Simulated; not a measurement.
# BaSb2O6, r2SCAN: a self-consistent calculation at fixed positions

Program: an electronic-structure code (development build), plane waves with its own PAW datasets. The cell is strained, with displaced atoms. It was generated, and needn't be a real material. It carries a charge of -1 e.

## Input

Lengths are in Å, energies in eV and positions fractional. Keys for the starting density, mixing and convergence are left out.

```yaml
crystal:
  lattice:
    - [2.741385, 4.767196, 0.034905]
    - [-2.706159, 4.746858, 0.005787]
    - [0.031625, 0.025516, 5.937271]
  atoms:
    - { symbol: Ba, position: [0.972541, 0.998171, 0.989459] }
    - { symbol: Sb, position: [0.304006, 0.332546, 0.51781] }
    - { symbol: Sb, position: [0.697465, 0.65692, 0.475037] }
    - { symbol: O, position: [0.383911, 0.63931, 0.299221] }
    - { symbol: O, position: [0.976444, 0.38943, 0.311343] }
    - { symbol: O, position: [0.618348, 0.960447, 0.311628] }
    - { symbol: O, position: [0.985741, 0.62378, 0.730038] }
    - { symbol: O, position: [0.579945, 0.458341, 0.69236] }
    - { symbol: O, position: [0.357764, 0.976136, 0.669024] }
kpoints:
  mp_grid: { grid: [4, 4, 3], shift: [0.5, 0.0, 0.0] }
magnetization:
  spin_polarized: false
scf:
  occupations: { method: fermi_dirac }
  lower_state_search: "off"
hamiltonian:
  pseudopotentials: { kind: paw }
  xc: r2scan
total_charge: -1
basis:
  ecutwfc: 500
```

## Result

- Free energy: -22365.3868 eV per cell, -2485.0430 eV per atom (its zero depends on the PAW datasets)
- Energy extrapolated to zero smearing: -22365.3452 eV per cell
- Valence electrons: 77
- k-points at the start of the run: 24
- Spin: not polarised

Electrons near each atom are the smooth valence density's integral over a sphere (radii in Å: Ba 1.40, Sb 1.40, O 0.95). The spheres may overlap, only waves up to 11 Å⁻¹ are summed, and the values aren't ionic charges.

| Atom | Electrons |
|---|---|
| Ba 1 | 7.36 |
| Sb 2 | 13.34 |
| Sb 3 | 14.52 |
| O 4 | 5.67 |
| O 5 | 5.91 |
| O 6 | 5.88 |
| O 7 | 5.72 |
| O 8 | 5.72 |
| O 9 | 5.73 |

Long-wave Fourier components of the smooth valence density, as the integral over the cell of the density times exp(-iG·r), in electrons:

| h k l | d, Å | Re | Im |
|---|---|---|---|
| 0 0 1 | 5.937 | -29.2 | -0.09 |
| 1 1 0 | 4.757 | -13.0 | -4.13 |
| 1 0 0 | 4.742 | -7.12 | 0.71 |
| 0 1 0 | 4.712 | -12.1 | 5.01 |
| 1 0 1 | 3.730 | 18.3 | 2.39 |
| 1 1 1 | 3.728 | 16.4 | 5.45 |
| 0 1 -1 | 3.700 | 14.2 | 0.78 |
| 1 1 -1 | 3.697 | 20.9 | 2.49 |
| 0 1 1 | 3.682 | 16.6 | -1.26 |
| 1 0 -1 | 3.681 | 10.5 | 0.43 |
| 0 0 2 | 2.968 | -0.33 | 2.19 |
| 2 1 0 | 2.749 | 5.26 | 0.63 |
| 1 2 0 | 2.732 | 7.18 | 2.16 |
| 1 -1 0 | 2.724 | 9.59 | 0.83 |

This state isn't known to be the ground state.
